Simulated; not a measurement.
# Pt2CdSr2, PBE: a self-consistent calculation at fixed positions

Program: an electronic-structure code (development build), plane waves with its own PAW datasets. The cell matches entry 2241454 of the Crystallography Open Database, at 0.993 times its volume per atom.

## Input

Lengths are in Å, energies in eV and positions fractional. Keys for the starting density, mixing and convergence are left out.

```yaml
crystal:
  lattice:
    - [-2.2745, 2.960651, 4.58302]
    - [4.548999, 0.0, 0.0]
    - [2.2745, 2.960651, -4.58302]
  atoms:
    - { symbol: Pt, position: [0.73034, 0.5, 0.73034] }
    - { symbol: Pt, position: [0.26966, 0.5, 0.26966] }
    - { symbol: Cd, position: [0.0, 0.0, 0.0] }
    - { symbol: Sr, position: [0.69995, 0.19995, 0.30005] }
    - { symbol: Sr, position: [0.30005, 0.80005, 0.69995] }
kpoints:
  mp_grid: { grid: [4, 5, 4], shift: [0.5, 0.0, 0.5] }
magnetization:
  spin_polarized: false
scf:
  occupations: { method: fermi_dirac }
  lower_state_search: "off"
hamiltonian:
  pseudopotentials: { kind: paw }
  xc: pbe
basis:
  ecutwfc: 420
```

## Result

- Free energy: -40392.6444 eV per cell, -8078.5289 eV per atom (its zero depends on the PAW datasets)
- Energy extrapolated to zero smearing: -40392.6052 eV per cell
- Valence electrons: 76
- k-points at the start of the run: 26
- Spin: not polarised

Electrons near each atom are the smooth valence density's integral over a sphere (radii in Å: Pt 1.40, Cd 1.40, Sr 1.40). The spheres may overlap, only waves up to 11 Å⁻¹ are summed, and the values aren't ionic charges.

| Atom | Electrons |
|---|---|
| Pt 1 | 16.95 |
| Pt 2 | 16.95 |
| Cd 3 | 18.87 |
| Sr 4 | 8.09 |
| Sr 5 | 8.09 |

Long-wave Fourier components of the smooth valence density, as its integral over the cell times exp(-iG·r), in electrons:

| h k l | d, Å | Re | Im |
|---|---|---|---|
| 0 0 1 | 4.974 | 8.92 | 0.00 |
| 1 0 0 | 4.974 | 8.92 | 0.00 |
| 1 0 -1 | 4.583 | 34.6 | 0.00 |
| 1 -1 -1 | 4.075 | -7.54 | 0.00 |
| 0 1 0 | 4.075 | -7.54 | 0.00 |
| 0 1 1 | 3.607 | 6.84 | 0.00 |
| 1 -1 0 | 3.607 | 6.84 | 0.00 |
| 1 0 1 | 2.961 | 1.64 | 0.00 |
| 1 -1 -2 | 2.835 | 22.4 | 0.00 |
| 2 -1 -1 | 2.835 | 22.4 | 0.00 |
| 0 1 -1 | 2.835 | 22.4 | 0.00 |
| 1 1 0 | 2.835 | 22.4 | 0.00 |
| 1 0 -2 | 2.715 | 16.7 | 0.00 |
| 2 0 -1 | 2.715 | 16.7 | 0.00 |

This state isn't known to be the ground state.
